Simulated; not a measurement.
# PbSe, r2SCAN: a self-consistent calculation at fixed positions

Program: an electronic-structure code (development build), plane waves with its own PAW datasets. The cell is a known structure type with other elements put in, at an estimated volume. It was generated, and needn't be a real material.

## Input

Lengths are in Å, energies in eV and positions fractional. Keys for the starting density, mixing and convergence are left out.

```yaml
crystal:
  lattice:
    - [0.0, 3.079487, 3.079487]
    - [3.079487, 0.0, 3.079487]
    - [3.079487, 3.079487, 0.0]
  atoms:
    - { symbol: Pb, position: [0.0, 0.0, 0.0] }
    - { symbol: Se, position: [0.5, 0.5, 0.5] }
kpoints:
  mp_grid: { grid: [5, 5, 5], shift: [0.0, 0.0, 0.0] }
magnetization:
  spin_polarized: false
scf:
  occupations: { method: fermi_dirac }
  lower_state_search: "off"
hamiltonian:
  pseudopotentials: { kind: paw }
  xc: r2scan
basis:
  ecutwfc: 500
```

## Result

- Free energy: -17400.3397 eV per cell, -8700.1699 eV per atom (its zero depends on the PAW datasets)
- Energy extrapolated to zero smearing: -17400.3396 eV per cell
- Valence electrons: 30
- k-points at the start of the run: 10
- Spin: not polarised

Electrons near each atom are the smooth valence density's integral over a sphere (radii in Å: Pb 1.40, Se 1.40). The spheres may overlap, only waves up to 11 Å⁻¹ are summed, and the values aren't ionic charges.

| Atom | Electrons |
|---|---|
| Pb 1 | 11.86 |
| Se 2 | 15.04 |

Long-wave Fourier components of the smooth valence density, as its integral over the cell times exp(-iG·r), in electrons:

| h k l | d, Å | Re | Im |
|---|---|---|---|
| 0 0 1 | 3.556 | -3.39 | 0.00 |
| 0 1 0 | 3.556 | -3.39 | 0.00 |
| 1 0 0 | 3.556 | -3.39 | 0.00 |
| 1 1 1 | 3.556 | -3.39 | 0.00 |
| 0 1 1 | 3.079 | 18.8 | 0.00 |
| 1 0 1 | 3.079 | 18.8 | 0.00 |
| 1 1 0 | 3.079 | 18.8 | 0.00 |
| 1 -1 0 | 2.178 | 13.4 | 0.00 |
| 0 1 -1 | 2.178 | 13.4 | 0.00 |
| 1 0 -1 | 2.178 | 13.4 | 0.00 |
| 1 1 2 | 2.178 | 13.4 | 0.00 |
| 1 2 1 | 2.178 | 13.4 | 0.00 |
| 2 1 1 | 2.178 | 13.4 | 0.00 |
| 1 -1 1 | 1.857 | -3.39 | 0.00 |

This state isn't known to be the ground state.
